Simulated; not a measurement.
# Sr3P2F8, r2SCAN: a self-consistent calculation at fixed positions

Program: an electronic-structure code (development build), plane waves with its own PAW datasets. The cell is a known structure type with other elements put in, at an estimated volume, with no exact symmetry. It was generated, and needn't be a real material.

## Input

Lengths are in Å, energies in eV and positions fractional. Keys for the starting density, mixing and convergence are left out.

```yaml
crystal:
  lattice:
    - [2.73308102, 4.75914006, -0.00238694]
    - [-2.767204, 4.77884127, -0.01806662]
    - [0.03056834, -3.19378292, 6.7365354]
  atoms:
    - { symbol: Sr, position: [0.958762, 0.039542, 0.024629] }
    - { symbol: Sr, position: [0.782944, 0.81693, 0.397279] }
    - { symbol: Sr, position: [0.161556, 0.278106, 0.647849] }
    - { symbol: P, position: [0.600231, 0.599462, 0.783406] }
    - { symbol: P, position: [0.429707, 0.408627, 0.208029] }
    - { symbol: F, position: [0.695374, 0.65077, 0.99506] }
    - { symbol: F, position: [0.302831, 0.313162, 0.965697] }
    - { symbol: F, position: [0.740735, 0.218034, 0.685971] }
    - { symbol: F, position: [0.731288, 0.749781, 0.698024] }
    - { symbol: F, position: [0.212154, 0.703793, 0.695702] }
    - { symbol: F, position: [0.23304, 0.756761, 0.274633] }
    - { symbol: F, position: [0.747843, 0.272184, 0.333947] }
    - { symbol: F, position: [0.283064, 0.247913, 0.282612] }
kpoints:
  mp_grid: { grid: [4, 4, 3], shift: [0.5, 0.5, 0.5] }
magnetization:
  spin_polarized: false
scf:
  occupations: { method: fermi_dirac }
  lower_state_search: "off"
hamiltonian:
  pseudopotentials: { kind: paw }
  xc: r2scan
basis:
  ecutwfc: 500
```

## Result

- Free energy: -18656.2619 eV per cell, -1435.0971 eV per atom (its zero depends on the PAW datasets)
- Energy extrapolated to zero smearing: -18656.1582 eV per cell
- Valence electrons: 96
- k-points at the start of the run: 24
- Spin: not polarised

Electrons near each atom are the smooth valence density's integral over a sphere (radii in Å: Sr 1.40, P 1.39, F 0.96). The spheres may overlap, only waves up to 11 Å⁻¹ are summed, and the values aren't ionic charges.

| Atom | Electrons |
|---|---|
| Sr 1 | 8.12 |
| Sr 2 | 8.13 |
| Sr 3 | 8.25 |
| P 4 | 8.19 |
| P 5 | 8.07 |
| F 6 | 6.99 |
| F 7 | 6.89 |
| F 8 | 6.83 |
| F 9 | 6.86 |
| F 10 | 6.82 |
| F 11 | 6.87 |
| F 12 | 6.93 |
| F 13 | 6.81 |

Long-wave Fourier components of the smooth valence density, as its integral over the cell times exp(-iG·r), in electrons:

| h k l | d, Å | Re | Im |
|---|---|---|---|
| 0 0 1 | 6.730 | -1.05 | 1.95 |
| 1 1 -1 | 4.646 | -3.80 | 1.35 |
| 0 1 0 | 4.644 | -4.16 | -2.90 |
| 1 0 0 | 4.627 | 1.59 | 3.35 |
| 0 1 -1 | 4.332 | 3.10 | 2.73 |
| 1 1 0 | 4.305 | 1.04 | 4.90 |
| 1 0 -1 | 4.293 | 3.53 | -5.20 |
| 1 1 -2 | 3.474 | -7.72 | -0.15 |
| 1 0 1 | 3.464 | -7.81 | -1.35 |
| 0 1 1 | 3.458 | -6.73 | -4.58 |
| 0 0 2 | 3.365 | -14.5 | -1.62 |
| 0 1 -2 | 3.095 | 3.43 | -1.42 |
| 1 1 1 | 3.075 | 2.38 | -7.36 |
| 1 0 -2 | 3.072 | 7.00 | 10.9 |

This state isn't known to be the ground state.
